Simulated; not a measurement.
# Ag3MgTa2O9, r2SCAN: a self-consistent calculation at fixed positions

Program: an electronic-structure code (development build), plane waves with its own PAW datasets. The cell is a known structure type with other elements put in, at an estimated volume. It was generated, and needn't be a real material.

## Input

Lengths are in Å, energies in eV and positions fractional. Keys for the starting density, mixing and convergence are left out.

```yaml
crystal:
  lattice:
    - [5.34224, 0.0, 0.0]
    - [-2.671115, 4.626515, 0.0]
    - [0.0, 0.0, 6.563484]
  atoms:
    - { symbol: Ag, position: [0.33333, 0.66667, 0.665] }
    - { symbol: Ag, position: [0.66667, 0.33333, 0.335] }
    - { symbol: Ag, position: [0.0, 0.0, 0.0] }
    - { symbol: Mg, position: [0.0, 0.0, 0.5] }
    - { symbol: Ta, position: [0.33333, 0.66667, 0.1776] }
    - { symbol: Ta, position: [0.66667, 0.33333, 0.8224] }
    - { symbol: O, position: [0.5, 0.0, 0.0] }
    - { symbol: O, position: [0.0, 0.5, 0.0] }
    - { symbol: O, position: [0.5, 0.5, 0.0] }
    - { symbol: O, position: [0.17082, 0.34164, 0.32515] }
    - { symbol: O, position: [0.65836, 0.82918, 0.32515] }
    - { symbol: O, position: [0.17082, 0.82918, 0.32515] }
    - { symbol: O, position: [0.34164, 0.17082, 0.67485] }
    - { symbol: O, position: [0.82918, 0.65836, 0.67485] }
    - { symbol: O, position: [0.82918, 0.17082, 0.67485] }
kpoints:
  mp_grid: { grid: [4, 4, 3], shift: [0.0, 0.0, 0.5] }
magnetization:
  spin_polarized: false
scf:
  occupations: { method: fermi_dirac }
  lower_state_search: "off"
hamiltonian:
  pseudopotentials: { kind: paw }
  xc: r2scan
basis:
  ecutwfc: 500
```

## Result

- Free energy: -49742.5252 eV per cell, -3316.1683 eV per atom (its zero depends on the PAW datasets)
- Energy extrapolated to zero smearing: -49742.2767 eV per cell
- Valence electrons: 147
- k-points at the start of the run: 9
- Spin: not polarised

Electrons near each atom are the smooth valence density's integral over a sphere (radii in Å: Ag 1.40, Mg 1.40, Ta 1.40, O 0.95). The spheres may overlap, only waves up to 11 Å⁻¹ are summed, and the values aren't ionic charges.

| Atom | Electrons |
|---|---|
| Ag 1 | 17.76 |
| Ag 2 | 17.76 |
| Ag 3 | 17.75 |
| Mg 4 | 10.55 |
| Ta 5 | 13.39 |
| Ta 6 | 13.39 |
| O 7 | 5.85 |
| O 8 | 5.85 |
| O 9 | 5.85 |
| O 10 | 5.83 |
| O 11 | 5.83 |
| O 12 | 5.83 |
| O 13 | 5.83 |
| O 14 | 5.83 |
| O 15 | 5.83 |

Long-wave Fourier components of the smooth valence density, as its integral over the cell times exp(-iG·r), in electrons:

| h k l | d, Å | Re | Im |
|---|---|---|---|
| 0 0 1 | 6.564 | 1.69 | 0.00 |
| 0 1 0 | 4.627 | -1.86 | 0.00 |
| 1 -1 0 | 4.627 | -1.86 | 0.00 |
| 1 0 0 | 4.627 | -1.86 | 0.00 |
| 0 1 1 | 3.781 | 2.77 | 0.00 |
| 0 1 -1 | 3.781 | 4.18 | 0.00 |
| 1 -1 1 | 3.781 | 2.77 | 0.00 |
| 1 -1 -1 | 3.781 | 4.18 | 0.00 |
| 1 0 1 | 3.781 | 4.18 | 0.00 |
| 1 0 -1 | 3.781 | 2.77 | 0.00 |
| 0 0 2 | 3.282 | -3.33 | 0.00 |
| 0 1 2 | 2.677 | 40.4 | 0.00 |
| 0 1 -2 | 2.677 | 2.18 | 0.00 |
| 1 0 2 | 2.677 | 2.18 | 0.00 |

This state isn't known to be the ground state.
